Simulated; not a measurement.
# NaPb3, PBE: a self-consistent calculation at fixed positions

Program: an electronic-structure code (development build), plane waves with its own PAW datasets. The cell is strained, with displaced atoms. It was generated, and needn't be a real material.

## Input

Lengths are in Å, energies in eV and positions fractional. Keys for the starting density, mixing and convergence are left out.

```yaml
crystal:
  lattice:
    - [4.992415, -0.024087, 0.001516]
    - [-0.024087, 5.110296, -0.002362]
    - [0.001516, -0.002362, 5.025247]
  atoms:
    - { symbol: Na, position: [0.938117, 0.975256, 0.968988] }
    - { symbol: Pb, position: [0.953517, 0.570327, 0.516556] }
    - { symbol: Pb, position: [0.580846, 0.907683, 0.417913] }
    - { symbol: Pb, position: [0.557583, 0.497749, 0.984455] }
kpoints:
  mp_grid: { grid: [4, 4, 4], shift: [0.0, 0.0, 0.0] }
magnetization:
  spin_polarized: false
scf:
  occupations: { method: fermi_dirac }
  lower_state_search: "off"
hamiltonian:
  pseudopotentials: { kind: paw }
  xc: pbe
basis:
  ecutwfc: 420
```

## Result

- Free energy: -37204.4553 eV per cell, -9301.1138 eV per atom (its zero depends on the PAW datasets)
- Energy extrapolated to zero smearing: -37204.4193 eV per cell
- Valence electrons: 51
- k-points at the start of the run: 36
- Spin: not polarised

Electrons near each atom are the smooth valence density's integral over a sphere (radii in Å: Na 1.40, Pb 1.40). The spheres may overlap, only waves up to 11 Å⁻¹ are summed, and the values aren't ionic charges.

| Atom | Electrons |
|---|---|
| Na 1 | 8.32 |
| Pb 2 | 12.13 |
| Pb 3 | 12.15 |
| Pb 4 | 12.01 |

Long-wave Fourier components of the smooth valence density, as the integral over the cell of the density times exp(-iG·r), in electrons:

| h k l | d, Å | Re | Im |
|---|---|---|---|
| 0 1 0 | 5.110 | -3.98 | 11.7 |
| 0 0 1 | 5.025 | -1.89 | -1.69 |
| 1 0 0 | 4.992 | -2.06 | 15.2 |
| 1 -1 0 | 3.588 | 4.39 | 0.33 |
| 0 1 -1 | 3.585 | -2.20 | -2.98 |
| 0 1 1 | 3.581 | 1.37 | -10.9 |
| 1 1 0 | 3.554 | -3.20 | 1.40 |
| 1 0 1 | 3.543 | -2.42 | 4.65 |
| 1 0 -1 | 3.541 | -4.42 | -5.54 |
| 1 -1 1 | 2.922 | 24.8 | 1.09 |
| 1 -1 -1 | 2.919 | 17.5 | -4.88 |
| 1 1 -1 | 2.902 | 26.3 | -4.27 |
| 1 1 1 | 2.901 | 24.8 | 4.82 |
| 0 2 0 | 2.555 | 18.4 | 2.98 |

This state isn't known to be the ground state.
